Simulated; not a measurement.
# Ba2O6SrSb, r2SCAN: a self-consistent calculation at fixed positions

Program: an electronic-structure code (development build), plane waves with its own PAW datasets. The cell is a known structure type with other elements put in, then strained and with its atoms displaced. It was generated, and needn't be a real material.

## Input

Lengths are in Å, energies in eV and positions fractional. Keys for the starting density, mixing and convergence are left out.

```yaml
crystal:
  lattice:
    - [0.164966, 4.35675, 4.294686]
    - [4.37116, 0.072996, 4.386656]
    - [4.335885, 4.413444, 0.108272]
  atoms:
    - { symbol: Ba, position: [0.229975, 0.211153, 0.275248] }
    - { symbol: Ba, position: [0.764674, 0.74341, 0.75432] }
    - { symbol: O, position: [0.759617, 0.189716, 0.205848] }
    - { symbol: O, position: [0.214253, 0.748212, 0.283159] }
    - { symbol: O, position: [0.230237, 0.756157, 0.781614] }
    - { symbol: O, position: [0.773403, 0.245485, 0.777144] }
    - { symbol: O, position: [0.235851, 0.24513, 0.750346] }
    - { symbol: O, position: [0.740402, 0.763823, 0.250073] }
    - { symbol: Sr, position: [0.547196, 0.4698, 0.457753] }
    - { symbol: Sb, position: [0.974548, 0.998592, 0.025208] }
kpoints:
  mp_grid: { grid: [4, 4, 4], shift: [0.0, 0.0, 0.5] }
magnetization:
  spin_polarized: false
scf:
  occupations: { method: fermi_dirac, width: 0.0113 }
  lower_state_search: "off"
hamiltonian:
  pseudopotentials: { kind: paw }
  xc: r2scan
basis:
  ecutwfc: 500
```

## Result

- Free energy: -25399.4324 eV per cell, -2539.9432 eV per atom (its zero depends on the PAW datasets)
- Energy extrapolated to zero smearing: -25399.4296 eV per cell
- Valence electrons: 81
- k-points at the start of the run: 32
- Spin: not polarised

Electrons near each atom are the smooth valence density's integral over a sphere (radii in Å: Ba 1.40, O 0.95, Sr 1.40, Sb 1.40). The spheres may overlap, only waves up to 11 Å⁻¹ are summed, and the values aren't ionic charges.

| Atom | Electrons |
|---|---|
| Ba 1 | 7.32 |
| Ba 2 | 7.32 |
| O 3 | 6.11 |
| O 4 | 5.66 |
| O 5 | 5.59 |
| O 6 | 5.70 |
| O 7 | 5.61 |
| O 8 | 5.74 |
| Sr 9 | 8.45 |
| Sb 10 | 14.72 |

Long-wave Fourier components of the smooth valence density, as its integral over the cell times exp(-iG·r), in electrons:

| h k l | d, Å | Re | Im |
|---|---|---|---|
| 1 1 1 | 5.101 | 9.07 | -0.42 |
| 0 1 0 | 4.988 | 8.90 | -0.66 |
| 0 0 1 | 4.930 | 6.14 | -3.50 |
| 1 0 0 | 4.845 | 9.17 | 4.04 |
| 1 0 1 | 4.347 | 17.2 | 3.82 |
| 1 1 0 | 4.283 | 16.8 | 1.67 |
| 0 1 1 | 4.266 | 17.5 | -3.45 |
| 1 2 1 | 3.096 | 13.0 | -1.08 |
| 1 1 2 | 3.091 | 13.5 | 1.64 |
| 2 1 1 | 3.055 | 11.1 | 3.55 |
| 0 1 -1 | 3.047 | 11.1 | 2.29 |
| 1 -1 0 | 3.000 | 11.0 | 0.20 |
| 1 0 -1 | 2.954 | 9.61 | 2.32 |
| 2 1 2 | 2.649 | 6.89 | 1.52 |

This state isn't known to be the ground state.
